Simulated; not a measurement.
# Ba10Cd3Sb8O4, a composed functional: a self-consistent calculation at fixed positions

Program: an electronic-structure code (development build), plane waves with its own PAW datasets. The cell is a crystal's, with a point defect. It was generated, and needn't be a real material.

## Input

Lengths are in Å, energies in eV and positions fractional. Keys for the starting density, mixing and convergence are left out.

```yaml
crystal:
  lattice:
    - [-0.185707, 9.691475, 0.131411]
    - [8.636805, -2.585356, -0.01493]
    - [-0.40898, 2.30916, -9.064449]
  atoms:
    - { symbol: Ba, position: [0.00213, 0.342468, 0.283313] }
    - { symbol: Ba, position: [0.499785, 0.34764, 0.285804] }
    - { symbol: Ba, position: [0.490603, 0.649558, 0.712596] }
    - { symbol: Ba, position: [0.991205, 0.63506, 0.697551] }
    - { symbol: Ba, position: [0.168253, 0.960642, 0.355033] }
    - { symbol: Ba, position: [0.640718, 0.94592, 0.355691] }
    - { symbol: Ba, position: [0.367165, 0.051379, 0.648409] }
    - { symbol: Ba, position: [0.848924, 0.05314, 0.667841] }
    - { symbol: Ba, position: [0.980716, 0.008347, 0.99967] }
    - { symbol: Ba, position: [0.503098, 0.992576, 0.998976] }
    - { symbol: Cd, position: [0.139612, 0.399336, 0.876701] }
    - { symbol: Cd, position: [0.36602, 0.602947, 0.1292] }
    - { symbol: Cd, position: [0.877939, 0.624085, 0.123003] }
    - { symbol: Sb, position: [0.178177, 0.721017, 0.008547] }
    - { symbol: Sb, position: [0.674182, 0.703245, 0.981735] }
    - { symbol: Sb, position: [0.306619, 0.275123, 0.017515] }
    - { symbol: Sb, position: [0.825837, 0.28004, 0.01038] }
    - { symbol: Sb, position: [0.195279, 0.327341, 0.569832] }
    - { symbol: Sb, position: [0.706947, 0.361272, 0.567038] }
    - { symbol: Sb, position: [0.283834, 0.633293, 0.447792] }
    - { symbol: Sb, position: [0.814196, 0.663426, 0.425978] }
    - { symbol: O, position: [0.053518, 0.936295, 0.694236] }
    - { symbol: O, position: [0.555814, 0.93491, 0.680687] }
    - { symbol: O, position: [0.446264, 0.061536, 0.322856] }
    - { symbol: O, position: [0.937455, 0.041695, 0.305761] }
kpoints:
  mp_grid: { grid: [2, 2, 2], shift: [0.0, 0.0, 0.5] }
magnetization:
  spin_polarized: false
scf:
  occupations: { method: fermi_dirac, width: 0.061 }
  lower_state_search: "off"
hamiltonian:
  pseudopotentials: { kind: paw }
  xc:
    exchange: { pbe: { weight: 1.0, kappa: 0.885, mu: 0.2537 } }
    correlation: { pbe: { weight: 1.0, beta: 0.0559 } }
basis:
  ecutwfc: 420
```

## Result

- Free energy: -139234.4523 eV per cell, -5569.3781 eV per atom (its zero depends on the PAW datasets)
- Energy extrapolated to zero smearing: -139234.4029 eV per cell
- Valence electrons: 304
- k-points at the start of the run: 4
- Spin: not polarised

Electrons near each atom are the smooth valence density's integral over a sphere (radii in Å: Ba 1.40, Cd 1.40, Sb 1.40, O 0.95). The spheres may overlap, only waves up to 11 Å⁻¹ are summed, and the values aren't ionic charges.

| Atom | Electrons |
|---|---|
| Ba 1 | 7.42 |
| Ba 2 | 7.41 |
| Ba 3 | 7.42 |
| Ba 4 | 7.41 |
| Ba 5 | 7.40 |
| Ba 6 | 7.40 |
| Ba 7 | 7.41 |
| Ba 8 | 7.39 |
| Ba 9 | 7.43 |
| Ba 10 | 7.40 |
| Cd 11 | 18.79 |
| Cd 12 | 18.78 |
| Cd 13 | 18.80 |
| Sb 14 | 13.23 |
| Sb 15 | 13.18 |
| Sb 16 | 13.20 |
| Sb 17 | 13.22 |
| Sb 18 | 13.17 |
| Sb 19 | 13.12 |
| Sb 20 | 13.19 |
| Sb 21 | 13.15 |
| O 22 | 5.55 |
| O 23 | 5.61 |
| O 24 | 5.61 |
| O 25 | 5.54 |

Long-wave Fourier components of the smooth valence density, as its integral over the cell times exp(-iG·r), in electrons:

| h k l | d, Å | Re | Im |
|---|---|---|---|
| 0 0 1 | 9.094 | 24.4 | -13.8 |
| 1 0 0 | 9.023 | 15.8 | -15.6 |
| 0 1 0 | 8.578 | -36.0 | 11.7 |
| 1 -1 0 | 7.370 | 0.41 | 19.8 |
| 1 0 1 | 7.214 | 16.2 | -2.06 |
| 1 -1 1 | 6.422 | -13.3 | 14.8 |
| 0 1 -1 | 6.377 | -32.9 | -0.72 |
| 0 1 1 | 6.111 | -3.08 | 16.5 |
| 1 0 -1 | 5.819 | 3.17 | -14.3 |
| 1 1 0 | 5.477 | -21.5 | 5.96 |
| 1 -1 -1 | 5.216 | 15.6 | 16.3 |
| 1 1 1 | 4.917 | -4.63 | -9.04 |
| 2 -1 0 | 4.574 | 45.1 | -12.6 |
| 0 0 2 | 4.547 | 45.5 | -20.7 |

This state isn't known to be the ground state.
